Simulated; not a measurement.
# RhPt3, HSE06: a self-consistent calculation at fixed positions

Program: an electronic-structure code (development build), plane waves with its own PAW datasets. The cell is a known structure type with other elements put in, at an estimated volume. It was generated, and needn't be a real material.

## Input

Lengths are in Å, energies in eV and positions fractional. Keys for the starting density, mixing and convergence are left out.

```yaml
crystal:
  lattice:
    - [3.91630123, 0.0, 0.0]
    - [0.0, 3.91630123, 0.0]
    - [0.0, 0.0, 3.91630123]
  atoms:
    - { symbol: Rh, position: [0.0, 0.0, 0.0], spin: 1.0 }
    - { symbol: Pt, position: [0.0, 0.5, 0.5] }
    - { symbol: Pt, position: [0.5, 0.0, 0.5] }
    - { symbol: Pt, position: [0.5, 0.5, 0.0] }
kpoints:
  mp_grid: { grid: [5, 5, 5], shift: [0, 0, 0] }
magnetization:
  spin_polarized: true
scf:
  occupations: { method: fermi_dirac }
hamiltonian:
  pseudopotentials: { kind: paw }
  xc: hse06
basis:
  ecutwfc: 420
```

## Result

- Free energy: -43980.4349 eV per cell, -10995.1087 eV per atom (its zero depends on the PAW datasets)
- Energy extrapolated to zero smearing: -43980.3947 eV per cell
- Valence electrons: 71
- k-points at the start of the run: 10
- Spin: collinear
- Total spin moment of the cell: about 3.2 μB

Electrons near each atom are the smooth valence density's integral over a sphere (radii in Å: Rh 1.40, Pt 1.40). The spheres may overlap, only waves up to 11 Å⁻¹ are summed, and the values aren't ionic charges. The spin moments are the program's own, from other spheres that don't overlap.

| Atom | Electrons | Spin moment, μB |
|---|---|---|
| Rh 1 | 16.27 | 1.39 |
| Pt 2 | 17.09 | 0.66 |
| Pt 3 | 17.09 | 0.66 |
| Pt 4 | 17.09 | 0.66 |

Long-wave Fourier components of the smooth valence density, as its integral over the cell times exp(-iG·r), in electrons:

| h k l | d, Å | Re | Im |
|---|---|---|---|
| 0 0 1 | 3.916 | -0.42 | 0.00 |
| 0 1 0 | 3.916 | -0.42 | 0.00 |
| 1 0 0 | 3.916 | -0.42 | 0.00 |
| 0 1 1 | 2.769 | -0.08 | 0.00 |
| 0 1 -1 | 2.769 | -0.08 | 0.00 |
| 1 0 1 | 2.769 | -0.08 | 0.00 |
| 1 0 -1 | 2.769 | -0.08 | 0.00 |
| 1 1 0 | 2.769 | -0.08 | 0.00 |
| 1 -1 0 | 2.769 | -0.08 | 0.00 |
| 1 1 1 | 2.261 | 31.1 | 0.00 |
| 1 1 -1 | 2.261 | 31.1 | 0.00 |
| 1 -1 1 | 2.261 | 31.1 | 0.00 |
| 1 -1 -1 | 2.261 | 31.1 | 0.00 |
| 0 0 2 | 1.958 | 24.9 | 0.00 |

This state isn't known to be the ground state.
